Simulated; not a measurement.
# O2BrClTe8, PBE: a self-consistent calculation at fixed positions

Program: an electronic-structure code (development build), plane waves with its own PAW datasets. The cell is a crystal's, with a point defect. It was generated, and needn't be a real material.

## Input

Lengths are in Å, energies in eV and positions fractional. Keys for the starting density, mixing and convergence are left out.

```yaml
crystal:
  lattice:
    - [6.378916, -0.042651, -0.047457]
    - [-0.042651, 6.095113, -0.074377]
    - [-0.062076, -0.097289, 8.316954]
  atoms:
    - { symbol: O, position: [0.239816, 0.234766, 0.482172] }
    - { symbol: O, position: [0.749108, 0.728845, 0.495297] }
    - { symbol: Br, position: [0.256076, 0.242319, 0.017906] }
    - { symbol: Cl, position: [0.743252, 0.746212, 0.005536] }
    - { symbol: Te, position: [0.59214, 0.117785, 0.27185] }
    - { symbol: Te, position: [0.417368, 0.62839, 0.288006] }
    - { symbol: Te, position: [0.865648, 0.367712, 0.292736] }
    - { symbol: Te, position: [0.161265, 0.893459, 0.300155] }
    - { symbol: Te, position: [0.595678, 0.413395, 0.736299] }
    - { symbol: Te, position: [0.38097, 0.89848, 0.728561] }
    - { symbol: Te, position: [0.906264, 0.092163, 0.71732] }
    - { symbol: Te, position: [0.090204, 0.630911, 0.714848] }
kpoints:
  mp_grid: { grid: [3, 3, 2], shift: [0.5, 0.0, 0.0] }
magnetization:
  spin_polarized: false
scf:
  occupations: { method: fermi_dirac }
  lower_state_search: "off"
hamiltonian:
  pseudopotentials: { kind: paw }
  xc: pbe
basis:
  ecutwfc: 420
```

## Result

- Free energy: -60824.8835 eV per cell, -5068.7403 eV per atom (its zero depends on the PAW datasets)
- Energy extrapolated to zero smearing: -60824.7386 eV per cell
- Valence electrons: 154
- k-points at the start of the run: 10
- Spin: not polarised

Electrons near each atom are the smooth valence density's integral over a sphere (radii in Å: O 0.95, Br 1.40, Cl 1.28, Te 1.40). The spheres may overlap, only waves up to 11 Å⁻¹ are summed, and the values aren't ionic charges.

| Atom | Electrons |
|---|---|
| O 1 | 5.31 |
| O 2 | 5.30 |
| Br 3 | 5.97 |
| Cl 4 | 6.10 |
| Te 5 | 14.23 |
| Te 6 | 14.20 |
| Te 7 | 14.19 |
| Te 8 | 14.20 |
| Te 9 | 13.88 |
| Te 10 | 14.06 |
| Te 11 | 13.90 |
| Te 12 | 14.06 |

Long-wave Fourier components of the smooth valence density, as its integral over the cell times exp(-iG·r), in electrons:

| h k l | d, Å | Re | Im |
|---|---|---|---|
| 0 0 1 | 8.314 | -22.3 | -0.79 |
| 1 0 0 | 6.378 | -5.58 | -1.68 |
| 0 1 0 | 6.093 | 3.49 | 2.92 |
| 1 0 -1 | 5.098 | -3.37 | -5.53 |
| 1 0 1 | 5.024 | -3.34 | 10.3 |
| 0 1 -1 | 4.972 | 4.75 | -0.80 |
| 0 1 1 | 4.859 | -5.51 | -2.26 |
| 1 -1 0 | 4.437 | -16.1 | -7.77 |
| 1 1 0 | 4.375 | 20.6 | -10.2 |
| 0 0 2 | 4.157 | -65.7 | 6.77 |
| 1 -1 1 | 3.926 | 7.68 | 7.65 |
| 1 1 -1 | 3.917 | -0.99 | 3.07 |
| 1 -1 -1 | 3.903 | 3.48 | -5.13 |
| 1 1 1 | 3.829 | -12.9 | 4.14 |

This state isn't known to be the ground state.
